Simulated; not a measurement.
# NSm, PBE: a self-consistent calculation at fixed positions

Program: an electronic-structure code (development build), plane waves with its own PAW datasets. The cell is a known structure type with other elements put in, at an estimated volume. It was generated, and needn't be a real material.

## Input

Lengths are in Å, energies in eV and positions fractional. Keys for the starting density, mixing and convergence are left out.

```yaml
crystal:
  lattice:
    - [0.0, 2.694973, 2.694973]
    - [2.694973, 0.0, 2.694973]
    - [2.694973, 2.694973, 0.0]
  atoms:
    - { symbol: "N", position: [0.5, 0.5, 0.5] }
    - { symbol: Sm, position: [0.0, 0.0, 0.0] }
kpoints:
  mp_grid: { grid: [6, 6, 6], shift: [0.0, 0.0, 0.0] }
magnetization:
  spin_polarized: false
scf:
  occupations: { method: fermi_dirac, width: 0.03 }
  lower_state_search: "off"
hamiltonian:
  pseudopotentials: { kind: paw }
  xc: pbe
basis:
  ecutwfc: 420
```

## Result

- Free energy: -8625.7617 eV per cell, -4312.8809 eV per atom (its zero depends on the PAW datasets)
- Energy extrapolated to zero smearing: -8625.6885 eV per cell
- Valence electrons: 21
- k-points at the start of the run: 16
- Spin: not polarised

Electrons near each atom are the smooth valence density's integral over a sphere (radii in Å: N 1.02, Sm 1.40). The spheres may overlap, only waves up to 11 Å⁻¹ are summed, and the values aren't ionic charges.

| Atom | Electrons |
|---|---|
| N 1 | 4.58 |
| Sm 2 | 13.56 |

Long-wave Fourier components of the smooth valence density, as its integral over the cell times exp(-iG·r), in electrons:

| h k l | d, Å | Re | Im |
|---|---|---|---|
| 0 0 1 | 3.112 | 5.37 | 0.00 |
| 0 1 0 | 3.112 | 5.37 | 0.00 |
| 1 0 0 | 3.112 | 5.37 | 0.00 |
| 1 1 1 | 3.112 | 5.37 | 0.00 |
| 0 1 1 | 2.695 | 10.9 | 0.00 |
| 1 0 1 | 2.695 | 10.9 | 0.00 |
| 1 1 0 | 2.695 | 10.9 | 0.00 |
| 0 1 -1 | 1.906 | 6.41 | 0.00 |
| 1 0 -1 | 1.906 | 6.41 | 0.00 |
| 1 1 2 | 1.906 | 6.41 | 0.00 |
| 1 -1 0 | 1.906 | 6.41 | 0.00 |
| 1 2 1 | 1.906 | 6.41 | 0.00 |
| 2 1 1 | 1.906 | 6.41 | 0.00 |
| 0 1 2 | 1.625 | 2.08 | 0.00 |

A later search on this cell and these settings reached a state 33 meV per atom lower, so the state above isn't the ground state.
